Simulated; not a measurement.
# Fe2V4Sn8, a composed functional: a self-consistent calculation at fixed positions

Program: an electronic-structure code (development build), plane waves with its own PAW datasets. The cell is a known structure type with other elements put in, at an estimated volume. It was generated, and needn't be a real material.

## Input

Lengths are in Å, energies in eV and positions fractional. Keys for the starting density, mixing and convergence are left out.

```yaml
crystal:
  lattice:
    - [0.0, 5.443863, 5.443863]
    - [5.443863, 0.0, 5.443863]
    - [5.443863, 5.443863, 0.0]
  atoms:
    - { symbol: Fe, position: [0.0, 0.0, 0.0] }
    - { symbol: Fe, position: [0.25, 0.25, 0.25] }
    - { symbol: V, position: [0.625, 0.625, 0.625] }
    - { symbol: V, position: [0.125, 0.625, 0.625] }
    - { symbol: V, position: [0.625, 0.625, 0.125] }
    - { symbol: V, position: [0.625, 0.125, 0.625] }
    - { symbol: Sn, position: [0.386, 0.386, 0.386] }
    - { symbol: Sn, position: [0.408, 0.864, 0.864] }
    - { symbol: Sn, position: [0.386, 0.386, 0.842] }
    - { symbol: Sn, position: [0.864, 0.408, 0.864] }
    - { symbol: Sn, position: [0.842, 0.386, 0.386] }
    - { symbol: Sn, position: [0.864, 0.864, 0.864] }
    - { symbol: Sn, position: [0.386, 0.842, 0.386] }
    - { symbol: Sn, position: [0.864, 0.864, 0.408] }
kpoints:
  mp_grid: { grid: [3, 3, 3], shift: [0.0, 0.0, 0.0] }
magnetization:
  spin_polarized: false
scf:
  occupations: { method: fermi_dirac, width: 0.0101 }
  lower_state_search: "off"
hamiltonian:
  pseudopotentials: { kind: paw }
  xc:
    exchange: { pbe: { weight: 1.0, kappa: 1.033, mu: 0.1865 } }
    correlation: pbesol
basis:
  ecutwfc: 420
```

## Result

- Free energy: -68633.0540 eV per cell, -4902.3610 eV per atom (its zero depends on the PAW datasets)
- Energy extrapolated to zero smearing: -68633.0495 eV per cell
- Valence electrons: 196
- k-points at the start of the run: 4
- Spin: not polarised

Electrons near each atom are the smooth valence density's integral over a sphere (radii in Å: Fe 1.40, V 1.40, Sn 1.40). The spheres may overlap, only waves up to 11 Å⁻¹ are summed, and the values aren't ionic charges.

| Atom | Electrons |
|---|---|
| Fe 1 | 15.55 |
| Fe 2 | 15.55 |
| V 3 | 12.36 |
| V 4 | 12.36 |
| V 5 | 12.36 |
| V 6 | 12.36 |
| Sn 7 | 12.44 |
| Sn 8 | 12.44 |
| Sn 9 | 12.44 |
| Sn 10 | 12.44 |
| Sn 11 | 12.44 |
| Sn 12 | 12.44 |
| Sn 13 | 12.44 |
| Sn 14 | 12.44 |

Long-wave Fourier components of the smooth valence density, as its integral over the cell times exp(-iG·r), in electrons:

| h k l | d, Å | Re | Im |
|---|---|---|---|
| 0 0 1 | 6.286 | -8.72 | 8.72 |
| 0 1 0 | 6.286 | -8.72 | 8.72 |
| 1 0 0 | 6.286 | -8.72 | 8.72 |
| 1 1 1 | 6.286 | -8.72 | -8.72 |
| 0 1 -1 | 3.849 | 27.3 | 0.00 |
| 1 0 -1 | 3.849 | 27.3 | 0.00 |
| 1 1 2 | 3.849 | 27.3 | 0.00 |
| 1 -1 0 | 3.849 | 27.3 | 0.00 |
| 1 2 1 | 3.849 | 27.3 | 0.00 |
| 2 1 1 | 3.849 | 27.3 | 0.00 |
| 0 1 2 | 3.283 | 22.8 | 22.8 |
| 0 2 1 | 3.283 | 22.8 | 22.8 |
| 1 0 2 | 3.283 | 22.8 | 22.8 |
| 1 1 -1 | 3.283 | 22.8 | -22.8 |

This state isn't known to be the ground state.
